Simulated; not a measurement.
# Hg2Si2Mn2F2, PBE: a self-consistent calculation at fixed positions

Program: an electronic-structure code (development build), plane waves with its own PAW datasets. The cell is a known structure type with other elements put in, at an estimated volume. It was generated, and needn't be a real material.

## Input

Lengths are in Å, energies in eV and positions fractional. Keys for the starting density, mixing and convergence are left out.

```yaml
crystal:
  lattice:
    - [3.952184, 0.0, 0.0]
    - [0.0, 3.952184, 0.0]
    - [0.0, 0.0, 8.648157]
  atoms:
    - { symbol: Hg, position: [0.0, 0.5, 0.31903] }
    - { symbol: Hg, position: [0.5, 0.0, 0.68097] }
    - { symbol: Si, position: [0.5, 0.0, 0.13954] }
    - { symbol: Si, position: [0.0, 0.5, 0.86046] }
    - { symbol: Mn, position: [0.0, 0.0, 0.5] }
    - { symbol: Mn, position: [0.5, 0.5, 0.5] }
    - { symbol: F, position: [0.5, 0.5, 0.0] }
    - { symbol: F, position: [0.0, 0.0, 0.0] }
kpoints:
  mp_grid: { grid: [5, 5, 2], shift: [0.5, 0.5, 0.0] }
magnetization:
  spin_polarized: false
scf:
  occupations: { method: fermi_dirac }
  lower_state_search: "off"
hamiltonian:
  pseudopotentials: { kind: paw }
  xc: pbe
basis:
  ecutwfc: 420
```

## Result

- Free energy: -38304.3662 eV per cell, -4788.0458 eV per atom (its zero depends on the PAW datasets)
- Energy extrapolated to zero smearing: -38304.1849 eV per cell
- Valence electrons: 92
- k-points at the start of the run: 12
- Spin: not polarised

Electrons near each atom are the smooth valence density's integral over a sphere (radii in Å: Hg 1.40, Si 1.40, Mn 1.40, F 0.96). The spheres may overlap, only waves up to 11 Å⁻¹ are summed, and the values aren't ionic charges.

| Atom | Electrons |
|---|---|
| Hg 1 | 18.82 |
| Hg 2 | 18.82 |
| Si 3 | 2.65 |
| Si 4 | 2.65 |
| Mn 5 | 14.54 |
| Mn 6 | 14.54 |
| F 7 | 6.65 |
| F 8 | 6.65 |

Long-wave Fourier components of the smooth valence density, as its integral over the cell times exp(-iG·r), in electrons:

| h k l | d, Å | Re | Im |
|---|---|---|---|
| 0 0 1 | 8.648 | -26.4 | 0.00 |
| 0 0 2 | 4.324 | 15.9 | 0.00 |
| 0 1 1 | 3.595 | 0.00 | 23.4 |
| 0 1 -1 | 3.595 | 0.00 | -23.4 |
| 1 0 1 | 3.595 | 0.00 | -23.4 |
| 1 0 -1 | 3.595 | 0.00 | 23.4 |
| 0 1 2 | 2.917 | 0.00 | -20.2 |
| 0 1 -2 | 2.917 | 0.00 | 20.2 |
| 1 0 2 | 2.917 | 0.00 | 20.2 |
| 1 0 -2 | 2.917 | 0.00 | -20.2 |
| 0 0 3 | 2.883 | 12.1 | 0.00 |
| 1 1 0 | 2.795 | 5.46 | 0.00 |
| 1 -1 0 | 2.795 | 5.46 | 0.00 |
| 1 1 1 | 2.659 | -0.33 | 0.00 |

This state isn't known to be the ground state.
